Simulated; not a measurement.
# N4H8MnCl2, PBE: a self-consistent calculation at fixed positions

Program: an electronic-structure code (development build), plane waves with its own PAW datasets. The cell is strained, with displaced atoms. It was generated, and needn't be a real material.

## Input

Lengths are in Å, energies in eV and positions fractional. Keys for the starting density, mixing and convergence are left out.

```yaml
crystal:
  lattice:
    - [4.706803, 4.074391, -0.105803]
    - [4.725521, -4.095609, 0.026772]
    - [1.226916, 0.065743, -4.219838]
  atoms:
    - { symbol: "N", position: [0.245659, 0.851071, 0.622582] }
    - { symbol: "N", position: [0.139929, 0.742068, 0.404273] }
    - { symbol: "N", position: [0.751024, 0.160357, 0.408147] }
    - { symbol: "N", position: [0.85611, 0.2419, 0.608109] }
    - { symbol: H, position: [0.327232, 0.992802, 0.497233] }
    - { symbol: H, position: [0.017996, 0.660135, 0.520047] }
    - { symbol: H, position: [0.663061, 0.999888, 0.531504] }
    - { symbol: H, position: [0.991853, 0.319295, 0.471633] }
    - { symbol: Mn, position: [0.006848, 0.00818, 0.003213] }
    - { symbol: Cl, position: [0.28362, 0.286149, 0.996581] }
    - { symbol: Cl, position: [0.708948, 0.720274, 0.02005] }
    - { symbol: H, position: [0.382757, 0.734155, 0.697752] }
    - { symbol: H, position: [0.26538, 0.61894, 0.292482] }
    - { symbol: H, position: [0.642725, 0.260412, 0.328651] }
    - { symbol: H, position: [0.716226, 0.378572, 0.709303] }
kpoints:
  mp_grid: { grid: [3, 3, 4], shift: [0.0, 0.0, 0.5] }
magnetization:
  spin_polarized: false
scf:
  occupations: { method: fermi_dirac }
  lower_state_search: "off"
hamiltonian:
  pseudopotentials: { kind: paw }
  xc: pbe
basis:
  ecutwfc: 420
```

## Result

- Free energy: -7721.6637 eV per cell, -514.7776 eV per atom (its zero depends on the PAW datasets)
- Energy extrapolated to zero smearing: -7721.5311 eV per cell
- Valence electrons: 57
- k-points at the start of the run: 18
- Spin: not polarised

Electrons near each atom are the smooth valence density's integral over a sphere (radii in Å: N 1.02, H 0.66, Mn 1.40, Cl 1.28). The spheres may overlap, only waves up to 11 Å⁻¹ are summed, and the values aren't ionic charges.

| Atom | Electrons |
|---|---|
| N 1 | 5.14 |
| N 2 | 5.24 |
| N 3 | 5.46 |
| N 4 | 5.34 |
| H 5 | 0.86 |
| H 6 | 1.07 |
| H 7 | 0.70 |
| H 8 | 0.93 |
| Mn 9 | 14.01 |
| Cl 10 | 6.17 |
| Cl 11 | 6.16 |
| H 12 | 0.80 |
| H 13 | 0.80 |
| H 14 | 1.13 |
| H 15 | 0.69 |

Long-wave Fourier components of the smooth valence density, as its integral over the cell times exp(-iG·r), in electrons:

| h k l | d, Å | Re | Im |
|---|---|---|---|
| 0 1 0 | 6.100 | 15.7 | -0.82 |
| 1 0 0 | 6.018 | 16.0 | -0.55 |
| 1 1 0 | 4.517 | 17.4 | -1.01 |
| 0 0 1 | 4.208 | 5.81 | 0.20 |
| 1 -1 0 | 4.083 | 5.81 | 0.57 |
| 1 0 1 | 3.861 | 6.75 | -1.19 |
| 0 1 1 | 3.776 | 6.89 | 0.48 |
| 1 1 1 | 3.646 | 0.60 | -0.76 |
| 0 1 -1 | 3.218 | 5.05 | -0.73 |
| 1 0 -1 | 3.145 | 3.89 | -0.72 |
| 0 2 0 | 3.050 | -5.97 | -1.41 |
| 2 0 0 | 3.009 | -4.71 | -1.60 |
| 1 -1 1 | 2.979 | 27.1 | -0.58 |
| 1 -1 -1 | 2.884 | 26.1 | 1.09 |

This state isn't known to be the ground state.
